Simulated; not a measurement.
# Pd4ScGa2, r2SCAN: a self-consistent calculation at fixed positions

Program: an electronic-structure code (development build), plane waves with its own PAW datasets. The cell is a crystal's, with a point defect. It was generated, and needn't be a real material.

## Input

Lengths are in Å, energies in eV and positions fractional. Keys for the starting density, mixing and convergence are left out.

```yaml
crystal:
  lattice:
    - [-3.111879, -0.006665, 3.164192]
    - [3.103833, 0.068036, 3.156146]
    - [0.0747, 6.290235, 0.061371]
  atoms:
    - { symbol: Pd, position: [0.989188, 0.463792, 0.26136] }
    - { symbol: Pd, position: [0.510252, 0.999024, 0.743168] }
    - { symbol: Pd, position: [0.004803, 0.479178, 0.769883] }
    - { symbol: Pd, position: [0.531902, 0.971554, 0.261462] }
    - { symbol: Sc, position: [0.009119, 0.040866, 0.4981] }
    - { symbol: Ga, position: [0.979484, 0.971297, 0.998263] }
    - { symbol: Ga, position: [0.519145, 0.528185, 0.500431] }
kpoints:
  mp_grid: { grid: [4, 4, 3], shift: [0.5, 0.5, 0.5] }
magnetization:
  spin_polarized: false
scf:
  occupations: { method: fermi_dirac, width: 0.0714 }
  lower_state_search: "off"
hamiltonian:
  pseudopotentials: { kind: paw }
  xc: r2scan
basis:
  ecutwfc: 500
```

## Result

- Free energy: -37667.9471 eV per cell, -5381.1353 eV per atom (its zero depends on the PAW datasets)
- Energy extrapolated to zero smearing: -37667.9147 eV per cell
- Valence electrons: 109
- k-points at the start of the run: 24
- Spin: not polarised

Electrons near each atom are the smooth valence density's integral over a sphere (radii in Å: Pd 1.40, Sc 1.40, Ga 1.40). The spheres may overlap, only waves up to 11 Å⁻¹ are summed, and the values aren't ionic charges.

| Atom | Electrons |
|---|---|
| Pd 1 | 17.34 |
| Pd 2 | 17.29 |
| Pd 3 | 17.26 |
| Pd 4 | 17.34 |
| Sc 5 | 9.88 |
| Ga 6 | 12.06 |
| Ga 7 | 12.17 |

Long-wave Fourier components of the smooth valence density, as its integral over the cell times exp(-iG·r), in electrons:

| h k l | d, Å | Re | Im |
|---|---|---|---|
| 0 0 1 | 6.288 | -10.4 | 0.00 |
| 1 0 0 | 4.437 | 8.36 | 6.64 |
| 0 1 0 | 4.424 | 8.11 | -0.81 |
| 0 1 1 | 3.672 | 11.3 | 1.78 |
| 1 0 -1 | 3.631 | 11.6 | 0.44 |
| 1 0 1 | 3.620 | 17.7 | -0.16 |
| 0 1 -1 | 3.567 | 9.26 | 1.62 |
| 1 1 0 | 3.160 | -23.8 | -5.75 |
| 0 0 2 | 3.144 | -22.5 | 5.76 |
| 1 -1 0 | 3.107 | -21.9 | 10.5 |
| 1 1 1 | 2.846 | -7.53 | 6.85 |
| 1 -1 -1 | 2.812 | -8.38 | -1.71 |
| 1 1 -1 | 2.801 | -2.28 | 7.44 |
| 1 -1 1 | 2.760 | -1.62 | -3.04 |

This state isn't known to be the ground state.
